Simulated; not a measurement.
# Zn4Sr2Sb3, r2SCAN with spin-orbit coupling: a self-consistent calculation at fixed positions

Program: an electronic-structure code (development build), plane waves with its own PAW datasets. The cell is a crystal's, with a point defect. It was generated, and needn't be a real material.

## Input

Lengths are in Å, energies in eV and positions fractional. Keys for the starting density, mixing and convergence are left out.

```yaml
crystal:
  lattice:
    - [6.835455, 4.004386, -0.011649]
    - [-2.261896, 3.975653, -0.003277]
    - [2.279602, 3.979387, 7.762586]
  atoms:
    - { symbol: Zn, position: [0.337541, 0.689411, 0.622688] }
    - { symbol: Zn, position: [0.821876, 0.178981, 0.659052] }
    - { symbol: Zn, position: [0.151872, 0.79342, 0.380179] }
    - { symbol: Zn, position: [0.650615, 0.310982, 0.358129] }
    - { symbol: Sr, position: [0.002637, 0.995271, 0.990044] }
    - { symbol: Sr, position: [0.495028, 0.497577, 0.993044] }
    - { symbol: Sb, position: [0.042661, 0.371219, 0.259789] }
    - { symbol: Sb, position: [0.552458, 0.906112, 0.259644] }
    - { symbol: Sb, position: [0.469513, 0.162781, 0.704567] }
kpoints:
  mp_grid: { grid: [3, 4, 3], shift: [0.0, 0.5, 0.0] }
magnetization:
  noncollinear: true
  spin_orbit: true
scf:
  occupations: { method: gaussian, width: 0.0144 }
hamiltonian:
  pseudopotentials: { kind: paw_fr }
  xc: r2scan
basis:
  ecutwfc: 500
```

## Result

- Free energy: -39863.1272 eV per cell, -4429.2364 eV per atom (its zero depends on the PAW datasets)
- Energy extrapolated to zero smearing: -39863.1269 eV per cell
- Valence electrons: 113
- k-points at the start of the run: 18
- Spin: spinor wavefunctions, with every site's spin moment under 0.01 μB

Electrons near each atom are the smooth valence density's integral over a sphere (radii in Å: Zn 1.40, Sr 1.40, Sb 1.40). The spheres may overlap, only waves up to 11 Å⁻¹ are summed, and the values aren't ionic charges.

| Atom | Electrons |
|---|---|
| Zn 1 | 11.02 |
| Zn 2 | 10.96 |
| Zn 3 | 10.92 |
| Zn 4 | 11.18 |
| Sr 5 | 7.97 |
| Sr 6 | 7.97 |
| Sb 7 | 13.18 |
| Sb 8 | 13.25 |
| Sb 9 | 13.26 |

Long-wave Fourier components of the smooth valence density, as its integral over the cell times exp(-iG·r), in electrons:

| h k l | d, Å | Re | Im |
|---|---|---|---|
| 0 0 1 | 7.770 | -17.9 | -12.4 |
| 1 0 0 | 7.066 | -14.0 | -1.73 |
| 1 0 1 | 7.049 | 6.83 | -9.44 |
| 0 1 0 | 4.389 | 7.26 | -11.1 |
| 0 1 1 | 4.386 | 6.99 | 6.37 |
| 1 0 -1 | 4.341 | 1.92 | 12.5 |
| 1 0 2 | 4.330 | 7.34 | 2.16 |
| 1 1 1 | 3.983 | -20.1 | 10.8 |
| 2 0 1 | 3.961 | -23.1 | -9.18 |
| 1 -1 0 | 3.939 | -26.3 | 7.53 |
| 0 0 2 | 3.885 | -23.9 | -1.48 |
| 1 1 0 | 3.548 | 21.2 | 3.82 |
| 1 1 2 | 3.540 | 28.1 | 4.14 |
| 2 0 0 | 3.533 | 21.1 | -9.41 |

This state isn't known to be the ground state.
